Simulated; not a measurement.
# O2Hg2F2Ca2, LDA: a self-consistent calculation at fixed positions

Program: an electronic-structure code (development build), plane waves with its own PAW datasets. The cell is a known structure type with other elements put in, then strained and with its atoms displaced. It was generated, and needn't be a real material.

## Input

Lengths are in Å, energies in eV and positions fractional. Keys for the starting density, mixing and convergence are left out.

```yaml
crystal:
  lattice:
    - [2.699138, 2.70306, -0.03968]
    - [2.649592, -2.653514, 0.063313]
    - [-0.059919, 0.261134, -13.22863]
  atoms:
    - { symbol: O, position: [0.328343, 0.306773, 0.986822] }
    - { symbol: O, position: [0.758457, 0.753207, 0.999328] }
    - { symbol: Hg, position: [0.232871, 0.760745, 0.899142] }
    - { symbol: Hg, position: [0.722274, 0.236738, 0.101949] }
    - { symbol: F, position: [0.212414, 0.205619, 0.516862] }
    - { symbol: F, position: [0.719996, 0.700219, 0.492636] }
    - { symbol: Ca, position: [0.193665, 0.813846, 0.599807] }
    - { symbol: Ca, position: [0.635358, 0.255729, 0.393643] }
kpoints:
  mp_grid: { grid: [5, 5, 2], shift: [0.0, 0.5, 0.5] }
magnetization:
  spin_polarized: false
scf:
  occupations: { method: fermi_dirac, width: 0.0741 }
  lower_state_search: "off"
hamiltonian:
  pseudopotentials: { kind: paw }
  xc: lda
basis:
  ecutwfc: 420
```

## Result

- Free energy: -33285.4660 eV per cell, -4160.6833 eV per atom (its zero depends on the PAW datasets)
- Energy extrapolated to zero smearing: -33285.4064 eV per cell
- Valence electrons: 86
- k-points at the start of the run: 25
- Spin: not polarised

Electrons near each atom are the smooth valence density's integral over a sphere (radii in Å: O 0.95, Hg 1.40, F 0.96, Ca 1.40). The spheres may overlap, only waves up to 11 Å⁻¹ are summed, and the values aren't ionic charges.

| Atom | Electrons |
|---|---|
| O 1 | 5.44 |
| O 2 | 5.42 |
| Hg 3 | 18.52 |
| Hg 4 | 18.47 |
| F 5 | 6.77 |
| F 6 | 6.71 |
| Ca 7 | 8.81 |
| Ca 8 | 8.47 |

Long-wave Fourier components of the smooth valence density, as its integral over the cell times exp(-iG·r), in electrons:

| h k l | d, Å | Re | Im |
|---|---|---|---|
| 0 0 1 | 13.221 | 14.2 | 0.50 |
| 0 0 2 | 6.610 | 39.5 | 0.31 |
| 0 0 3 | 4.407 | -7.50 | 2.92 |
| 1 0 0 | 3.819 | -4.79 | -0.73 |
| 0 1 0 | 3.748 | 2.68 | -0.24 |
| 1 0 1 | 3.690 | 23.2 | 7.78 |
| 1 0 -1 | 3.649 | -26.1 | -4.79 |
| 0 1 -1 | 3.639 | 21.6 | -0.98 |
| 0 1 1 | 3.574 | -24.4 | 2.19 |
| 1 0 2 | 3.338 | 12.5 | -3.17 |
| 0 1 -2 | 3.309 | 15.0 | 4.32 |
| 0 0 4 | 3.305 | -12.5 | -0.27 |
| 1 0 -2 | 3.277 | -16.7 | 2.79 |
| 0 1 2 | 3.214 | -15.6 | -2.47 |

This state isn't known to be the ground state.
